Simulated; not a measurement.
# Cl6C6, r2SCAN: a self-consistent calculation at fixed positions

Program: an electronic-structure code (development build), plane waves with its own PAW datasets. The cell is a known structure type with other elements put in, then strained and with its atoms displaced. It was generated, and needn't be a real material.

## Input

Lengths are in Å, energies in eV and positions fractional. Keys for the starting density, mixing and convergence are left out.

```yaml
crystal:
  lattice:
    - [4.979665, 4.27912, 0.007637]
    - [4.992403, -4.29412, -0.022299]
    - [0.76056, -0.020874, -5.468731]
  atoms:
    - { symbol: Cl, position: [0.234395, 0.238279, 0.366547] }
    - { symbol: Cl, position: [0.769047, 0.760702, 0.601154] }
    - { symbol: Cl, position: [0.817169, 0.413158, 0.174381] }
    - { symbol: Cl, position: [0.580861, 0.191346, 0.828286] }
    - { symbol: Cl, position: [0.208228, 0.5999, 0.850452] }
    - { symbol: Cl, position: [0.395454, 0.813604, 0.179454] }
    - { symbol: C, position: [0.096679, 0.101048, 0.187367] }
    - { symbol: C, position: [0.873805, 0.910475, 0.822843] }
    - { symbol: C, position: [0.888085, 0.207846, 0.084067] }
    - { symbol: C, position: [0.786071, 0.108459, 0.899574] }
    - { symbol: C, position: [0.091498, 0.812496, 0.915704] }
    - { symbol: C, position: [0.203971, 0.904974, 0.082093] }
kpoints:
  mp_grid: { grid: [3, 3, 4], shift: [0.0, 0.5, 0.5] }
magnetization:
  spin_polarized: false
scf:
  occupations: { method: fermi_dirac }
  lower_state_search: "off"
hamiltonian:
  pseudopotentials: { kind: paw }
  xc: r2scan
basis:
  ecutwfc: 500
```

## Result

- Free energy: -8005.4083 eV per cell, -667.1174 eV per atom (its zero depends on the PAW datasets)
- Energy extrapolated to zero smearing: -8005.4083 eV per cell
- Valence electrons: 66
- k-points at the start of the run: 18
- Spin: not polarised

Electrons near each atom are the smooth valence density's integral over a sphere (radii in Å: Cl 1.28, C 1.06). The spheres may overlap, only waves up to 11 Å⁻¹ are summed, and the values aren't ionic charges.

| Atom | Electrons |
|---|---|
| Cl 1 | 6.29 |
| Cl 2 | 6.19 |
| Cl 3 | 6.81 |
| Cl 4 | 6.90 |
| Cl 5 | 6.69 |
| Cl 6 | 6.92 |
| C 7 | 4.10 |
| C 8 | 4.10 |
| C 9 | 4.64 |
| C 10 | 4.92 |
| C 11 | 4.56 |
| C 12 | 4.93 |

Long-wave Fourier components of the smooth valence density, as its integral over the cell times exp(-iG·r), in electrons:

| h k l | d, Å | Re | Im |
|---|---|---|---|
| 0 1 0 | 6.480 | 9.02 | -0.23 |
| 1 0 0 | 6.467 | 8.10 | -0.20 |
| 0 0 1 | 5.468 | 16.7 | -1.18 |
| 1 1 0 | 4.938 | 6.09 | -0.07 |
| 0 1 1 | 4.393 | -2.60 | 0.13 |
| 1 0 1 | 4.364 | -4.04 | -2.50 |
| 1 -1 0 | 4.287 | -4.27 | -0.16 |
| 1 0 -1 | 4.009 | 12.3 | 0.18 |
| 0 1 -1 | 3.993 | 11.1 | -1.05 |
| 1 1 1 | 3.948 | -7.73 | 1.49 |
| 1 1 -1 | 3.434 | 37.2 | -0.34 |
| 1 -1 -1 | 3.385 | -12.4 | -0.10 |
| 1 -1 1 | 3.362 | -13.1 | 0.17 |
| 0 2 0 | 3.240 | -10.4 | 0.09 |

This state isn't known to be the ground state.
